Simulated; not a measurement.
# Zr4Zn2, a composed functional: a self-consistent calculation at fixed positions

Program: an electronic-structure code (development build), plane waves with its own PAW datasets. The cell is a known structure type with other elements put in, then strained and with its atoms displaced. It was generated, and needn't be a real material.

## Input

Lengths are in Å, energies in eV and positions fractional. Keys for the starting density, mixing and convergence are left out.

```yaml
crystal:
  lattice:
    - [-3.238724, 3.229466, 2.863591]
    - [3.184777, -3.186067, 2.751321]
    - [3.250274, 3.197618, -2.813539]
  atoms:
    - { symbol: Zr, position: [0.656922, 0.152703, 0.90744] }
    - { symbol: Zr, position: [0.151828, 0.317739, 0.495578] }
    - { symbol: Zr, position: [0.374958, 0.832723, 0.201018] }
    - { symbol: Zr, position: [0.781401, 0.612449, 0.451823] }
    - { symbol: Zn, position: [0.232372, 0.225347, 0.000155] }
    - { symbol: Zn, position: [0.74378, 0.768908, 0.002733] }
kpoints:
  mp_grid: { grid: [3, 3, 2], shift: [0, 0, 0] }
magnetization:
  spin_polarized: false
scf:
  occupations: { method: fermi_dirac }
hamiltonian:
  pseudopotentials: { kind: paw }
  xc:
    exchange: pbe
    correlation: pbe
    exx: [{ coeff: 0.299, omega: 0.921 }, { coeff: 0.105 }]
basis:
  ecutwfc: 420
```

## Result

The hybrid ran on the mesh above. Its free energy and density were then corrected to a 4×4×4 mesh, by adding the change that a PBE run showed between the two meshes.

- Free energy: -23382.0568 eV per cell, -3897.0095 eV per atom (its zero depends on the PAW datasets)
- Valence electrons: 72
- k-points at the start of the run: 10
- Spin: not polarised

Electrons near each atom are the smooth valence density's integral over a sphere (radii in Å: Zr 1.40, Zn 1.40). The spheres may overlap, only waves up to 11 Å⁻¹ are summed, and the values aren't ionic charges.

| Atom | Electrons |
|---|---|
| Zr 1 | 10.19 |
| Zr 2 | 10.03 |
| Zr 3 | 10.06 |
| Zr 4 | 10.10 |
| Zn 5 | 11.81 |
| Zn 6 | 11.88 |

Long-wave Fourier components of the smooth valence density, as its integral over the cell times exp(-iG·r), in electrons:

| h k l | d, Å | Re | Im |
|---|---|---|---|
| 0 0 1 | 4.556 | 13.3 | -6.48 |
| 1 -1 0 | 4.538 | 11.8 | 3.58 |
| 1 0 -1 | 4.271 | -4.24 | 0.59 |
| 1 0 0 | 4.261 | -3.29 | 2.51 |
| 0 1 -1 | 4.196 | 5.23 | -1.69 |
| 0 1 0 | 4.190 | 1.88 | -1.72 |
| 1 -1 -1 | 3.217 | 4.06 | 0.31 |
| 1 -1 1 | 3.213 | 4.12 | 2.66 |
| 1 1 -1 | 2.807 | 4.05 | 4.06 |
| 2 -1 -1 | 2.583 | -11.9 | -0.62 |
| 2 -1 0 | 2.579 | 15.0 | 0.07 |
| 1 0 -2 | 2.574 | 13.6 | 4.10 |
| 1 0 1 | 2.567 | -10.3 | 3.17 |
| 0 1 -2 | 2.556 | -8.30 | -5.56 |

This state isn't known to be the ground state.
